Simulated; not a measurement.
# N4Mo4, PBE: a self-consistent calculation at fixed positions

Program: an electronic-structure code (development build), plane waves with its own PAW datasets. The cell is a known structure type with other elements put in, at an estimated volume. It was generated, and needn't be a real material.

## Input

Lengths are in Å, energies in eV and positions fractional. Keys for the starting density, mixing and convergence are left out.

```yaml
crystal:
  lattice:
    - [4.087792, 0.0, 0.0]
    - [0.0, 4.087792, 0.0]
    - [0.0, 0.0, 4.087792]
  atoms:
    - { symbol: "N", position: [0.5, 0.0, 0.0] }
    - { symbol: "N", position: [0.0, 0.0, 0.5] }
    - { symbol: "N", position: [0.0, 0.5, 0.0] }
    - { symbol: "N", position: [0.5, 0.5, 0.5] }
    - { symbol: Mo, position: [0.0, 0.0, 0.0] }
    - { symbol: Mo, position: [0.0, 0.5, 0.5] }
    - { symbol: Mo, position: [0.5, 0.5, 0.0] }
    - { symbol: Mo, position: [0.5, 0.0, 0.5] }
kpoints:
  mp_grid: { grid: [5, 5, 5], shift: [0.5, 0.5, 0.5] }
magnetization:
  spin_polarized: false
scf:
  occupations: { method: fermi_dirac, width: 0.0168 }
  lower_state_search: "off"
hamiltonian:
  pseudopotentials: { kind: paw }
  xc: pbe
basis:
  ecutwfc: 420
```

## Result

- Free energy: -21357.0703 eV per cell, -2669.6338 eV per atom (its zero depends on the PAW datasets)
- Energy extrapolated to zero smearing: -21357.0665 eV per cell
- Valence electrons: 76
- k-points at the start of the run: 10
- Spin: not polarised

Electrons near each atom are the smooth valence density's integral over a sphere (radii in Å: N 1.02, Mo 1.40). The spheres may overlap, only waves up to 11 Å⁻¹ are summed, and the values aren't ionic charges.

| Atom | Electrons |
|---|---|
| N 1 | 5.42 |
| N 2 | 5.42 |
| N 3 | 5.42 |
| N 4 | 5.42 |
| Mo 5 | 13.87 |
| Mo 6 | 13.87 |
| Mo 7 | 13.87 |
| Mo 8 | 13.87 |

Long-wave Fourier components of the smooth valence density, as the integral over the cell of the density times exp(-iG·r), in electrons:

| h k l | d, Å | Re | Im |
|---|---|---|---|
| 1 1 1 | 2.360 | 12.3 | 0.00 |
| 1 1 -1 | 2.360 | 12.3 | 0.00 |
| 1 -1 1 | 2.360 | 12.3 | 0.00 |
| 1 -1 -1 | 2.360 | 12.3 | 0.00 |
| 0 0 2 | 2.044 | 26.9 | 0.00 |
| 0 2 0 | 2.044 | 26.9 | 0.00 |
| 2 0 0 | 2.044 | 26.9 | 0.00 |
| 0 2 2 | 1.445 | 11.7 | 0.00 |
| 0 2 -2 | 1.445 | 11.7 | 0.00 |
| 2 0 2 | 1.445 | 11.7 | 0.00 |
| 2 0 -2 | 1.445 | 11.7 | 0.00 |
| 2 2 0 | 1.445 | 11.7 | 0.00 |
| 2 -2 0 | 1.445 | 11.7 | 0.00 |

This state isn't known to be the ground state.
